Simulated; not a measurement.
# Ag2Ho2, PBE: a self-consistent calculation at fixed positions

Program: an electronic-structure code (development build), plane waves with its own PAW datasets. The cell matches entry 1509377 of the Crystallography Open Database, at 1.047 times its volume per atom.

## Input

Lengths are in Å, energies in eV and positions fractional. Keys for the starting density, mixing and convergence are left out.

```yaml
crystal:
  lattice:
    - [7.31090409, 0.0, 0.0]
    - [0.0, 3.65545204, 0.0]
    - [0.0, 0.0, 3.65545204]
  atoms:
    - { symbol: Ag, position: [0.0, 0.0, 0.0] }
    - { symbol: Ag, position: [0.5, 0.0, 0.0] }
    - { symbol: Ho, position: [0.25, 0.5, 0.5], spin: 4.0 }
    - { symbol: Ho, position: [0.75, 0.5, 0.5], spin: 4.0 }
kpoints:
  mp_grid: { grid: [3, 5, 5], shift: [0.5, 0.5, 0.5] }
magnetization:
  spin_polarized: true
scf:
  occupations: { method: fermi_dirac }
hamiltonian:
  pseudopotentials: { kind: paw }
  xc: pbe
basis:
  ecutwfc: 420
```

## Result

- Free energy: -37821.2237 eV per cell, -9455.3059 eV per atom (its zero depends on the PAW datasets)
- Energy extrapolated to zero smearing: -37821.0903 eV per cell
- Valence electrons: 80
- k-points at the start of the run: 38 (the crystal's symmetry wasn't imposed)
- Spin: collinear
- Total spin moment of the cell: about 7.1 μB

Electrons near each atom are the smooth valence density's integral over a sphere (radii in Å: Ag 1.40, Ho 1.40). The spheres may overlap, only waves up to 11 Å⁻¹ are summed, and the values aren't ionic charges. The spin moments are the program's own, from other spheres that don't overlap.

| Atom | Electrons | Spin moment, μB |
|---|---|---|
| Ag 1 | 18.12 | 0.00 |
| Ag 2 | 18.12 | 0.00 |
| Ho 3 | 18.83 | 3.49 |
| Ho 4 | 18.83 | 3.49 |

Long-wave Fourier components of the smooth valence density, as its integral over the cell times exp(-iG·r), in electrons:

| h k l | d, Å | Re | Im |
|---|---|---|---|
| 2 0 0 | 3.655 | -1.79 | 0.00 |
| 0 0 1 | 3.655 | -1.76 | 0.00 |
| 0 1 0 | 3.655 | -1.76 | 0.00 |
| 2 0 1 | 2.585 | 46.5 | 0.00 |
| 2 0 -1 | 2.585 | 46.5 | 0.00 |
| 2 1 0 | 2.585 | 46.5 | 0.00 |
| 2 -1 0 | 2.585 | 46.5 | 0.00 |
| 0 1 1 | 2.585 | 46.5 | 0.00 |
| 0 1 -1 | 2.585 | 46.5 | 0.00 |
| 2 1 1 | 2.111 | -2.39 | 0.00 |
| 2 1 -1 | 2.111 | -2.39 | 0.00 |
| 2 -1 1 | 2.111 | -2.39 | 0.00 |
| 2 -1 -1 | 2.111 | -2.39 | 0.00 |
| 4 0 0 | 1.828 | 31.3 | 0.00 |

This state isn't known to be the ground state. An open f shell has many self-consistent states, and a run often ends in a higher one.
